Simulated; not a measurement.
# N2CSi2Sr2, LDA: a self-consistent calculation at fixed positions

Program: an electronic-structure code (development build), plane waves with its own PAW datasets. The cell is a known structure type with other elements put in, at an estimated volume. It was generated, and needn't be a real material.

## Input

Lengths are in Å, energies in eV and positions fractional. Keys for the starting density, mixing and convergence are left out.

```yaml
crystal:
  lattice:
    - [0.0, 4.003043, 0.0]
    - [4.530827, -2.001521, 0.0]
    - [0.931168, 0.0, -6.763445]
  atoms:
    - { symbol: "N", position: [0.1156, 0.2312, 0.5542] }
    - { symbol: "N", position: [0.8844, 0.7688, 0.4458] }
    - { symbol: C, position: [0.0, 0.0, 0.5] }
    - { symbol: Si, position: [0.37041, 0.74082, 0.85173] }
    - { symbol: Si, position: [0.62959, 0.25918, 0.14827] }
    - { symbol: Sr, position: [0.31766, 0.63532, 0.27079] }
    - { symbol: Sr, position: [0.68234, 0.36468, 0.72921] }
kpoints:
  mp_grid: { grid: [5, 4, 3], shift: [0.0, 0.0, 0.5] }
magnetization:
  spin_polarized: false
scf:
  occupations: { method: fermi_dirac }
  lower_state_search: "off"
hamiltonian:
  pseudopotentials: { kind: paw }
  xc: lda
basis:
  ecutwfc: 420
```

## Result

- Free energy: -9095.3980 eV per cell, -1299.3426 eV per atom (its zero depends on the PAW datasets)
- Energy extrapolated to zero smearing: -9095.3673 eV per cell
- Valence electrons: 42
- k-points at the start of the run: 31
- Spin: not polarised

Electrons near each atom are the smooth valence density's integral over a sphere (radii in Å: N 1.02, C 1.06, Si 1.40, Sr 1.40). The spheres may overlap, only waves up to 11 Å⁻¹ are summed, and the values aren't ionic charges.

| Atom | Electrons |
|---|---|
| N 1 | 5.53 |
| N 2 | 5.53 |
| C 3 | 5.81 |
| Si 4 | 3.01 |
| Si 5 | 3.01 |
| Sr 6 | 8.33 |
| Sr 7 | 8.33 |

Long-wave Fourier components of the smooth valence density, as its integral over the cell times exp(-iG·r), in electrons:

| h k l | d, Å | Re | Im |
|---|---|---|---|
| 0 0 1 | 6.763 | -10.7 | 0.00 |
| 0 1 0 | 4.489 | -5.29 | 0.00 |
| 0 1 1 | 4.000 | 6.24 | 0.00 |
| 1 0 0 | 3.656 | 1.51 | 0.00 |
| 1 -1 0 | 3.656 | 1.51 | 0.00 |
| 0 1 -1 | 3.525 | -10.8 | 0.00 |
| 0 0 2 | 3.382 | -2.62 | 0.00 |
| 1 0 1 | 3.294 | -14.3 | 0.00 |
| 1 -1 -1 | 3.294 | -14.3 | 0.00 |
| 1 0 -1 | 3.144 | -1.91 | 0.00 |
| 1 -1 1 | 3.144 | -1.91 | 0.00 |
| 0 1 2 | 2.897 | 0.64 | 0.00 |
| 1 0 2 | 2.554 | 8.52 | 0.00 |
| 1 -1 -2 | 2.554 | 8.52 | 0.00 |

This state isn't known to be the ground state.
